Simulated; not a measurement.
# Cu6S4K2, r2SCAN: a self-consistent calculation at fixed positions

Program: an electronic-structure code (development build), plane waves with its own PAW datasets. The cell is a slab in vacuum. It was generated, and needn't be a real material.

## Input

Lengths are in Å, energies in eV and positions fractional. Keys for the starting density, mixing and convergence are left out.

```yaml
crystal:
  lattice:
    - [7.560452, 0.0, 0.0]
    - [-0.98858, -3.809781, 0.0]
    - [0.0, 0.0, 22.91943195]
  atoms:
    - { symbol: Cu, position: [0.466876, 0.13157, 0.56446587] }
    - { symbol: Cu, position: [0.114256, 0.089638, 0.51426529] }
    - { symbol: S, position: [0.568108, 0.235402, 0.48508203] }
    - { symbol: S, position: [0.033601, 0.969094, 0.608534] }
    - { symbol: Cu, position: [0.723012, 0.773165, 0.58080272] }
    - { symbol: Cu, position: [0.887717, 0.408218, 0.51987746] }
    - { symbol: K, position: [0.348219, 0.209328, 0.37086434] }
    - { symbol: K, position: [0.834361, 0.867679, 0.40483413] }
    - { symbol: Cu, position: [0.399766, 0.679998, 0.50163667] }
    - { symbol: Cu, position: [0.207177, 0.559926, 0.59244413] }
    - { symbol: S, position: [0.446464, 0.724594, 0.62913566] }
    - { symbol: S, position: [0.130281, 0.534829, 0.45367313] }
kpoints:
  mp_grid: { grid: [3, 5, 1], shift: [0.5, 0.0, 0.0] }
magnetization:
  spin_polarized: false
scf:
  occupations: { method: cold, width: 0.0161 }
  lower_state_search: "off"
hamiltonian:
  pseudopotentials: { kind: paw }
  xc: r2scan
efield:
  axis: 3
  dipole_correction: true
basis:
  ecutwfc: 500
```

## Result

- Free energy: -46498.0461 eV per cell, -3874.8372 eV per atom (its zero depends on the PAW datasets)
- Energy extrapolated to zero smearing: -46498.0458 eV per cell
- Valence electrons: 156
- k-points at the start of the run: 8
- Spin: not polarised

Electrons near each atom are the smooth valence density's integral over a sphere (radii in Å: Cu 1.40, S 1.32, K 1.40). The spheres may overlap, only waves up to 11 Å⁻¹ are summed, and the values aren't ionic charges.

| Atom | Electrons |
|---|---|
| Cu 1 | 19.25 |
| Cu 2 | 18.81 |
| S 3 | 5.72 |
| S 4 | 5.35 |
| Cu 5 | 18.44 |
| Cu 6 | 18.51 |
| K 7 | 7.83 |
| K 8 | 7.86 |
| Cu 9 | 18.90 |
| Cu 10 | 19.14 |
| S 11 | 5.67 |
| S 12 | 5.52 |

Long-wave Fourier components of the smooth valence density, as the integral over the cell of the density times exp(-iG·r), in electrons:

| h k l | d, Å | Re | Im |
|---|---|---|---|
| 0 0 1 | 22.919 | -140 | 25.7 |
| 0 0 2 | 11.460 | 98.9 | -45.4 |
| 0 0 3 | 7.640 | -51.0 | 54.4 |
| 1 0 0 | 7.318 | -4.73 | -18.2 |
| 1 0 1 | 6.971 | 5.13 | 12.6 |
| 1 0 -1 | 6.971 | 0.56 | 18.5 |
| 1 0 2 | 6.168 | -2.34 | -3.80 |
| 1 0 -2 | 6.168 | 5.30 | -14.9 |
| 0 0 4 | 5.730 | 13.4 | -51.7 |
| 1 0 3 | 5.285 | -1.67 | -3.37 |
| 1 0 -3 | 5.285 | -9.42 | 11.2 |
| 0 0 5 | 4.584 | 5.10 | 39.7 |
| 1 0 4 | 4.511 | 5.57 | 4.63 |
| 1 0 -4 | 4.511 | 9.51 | -10.4 |

This state isn't known to be the ground state.
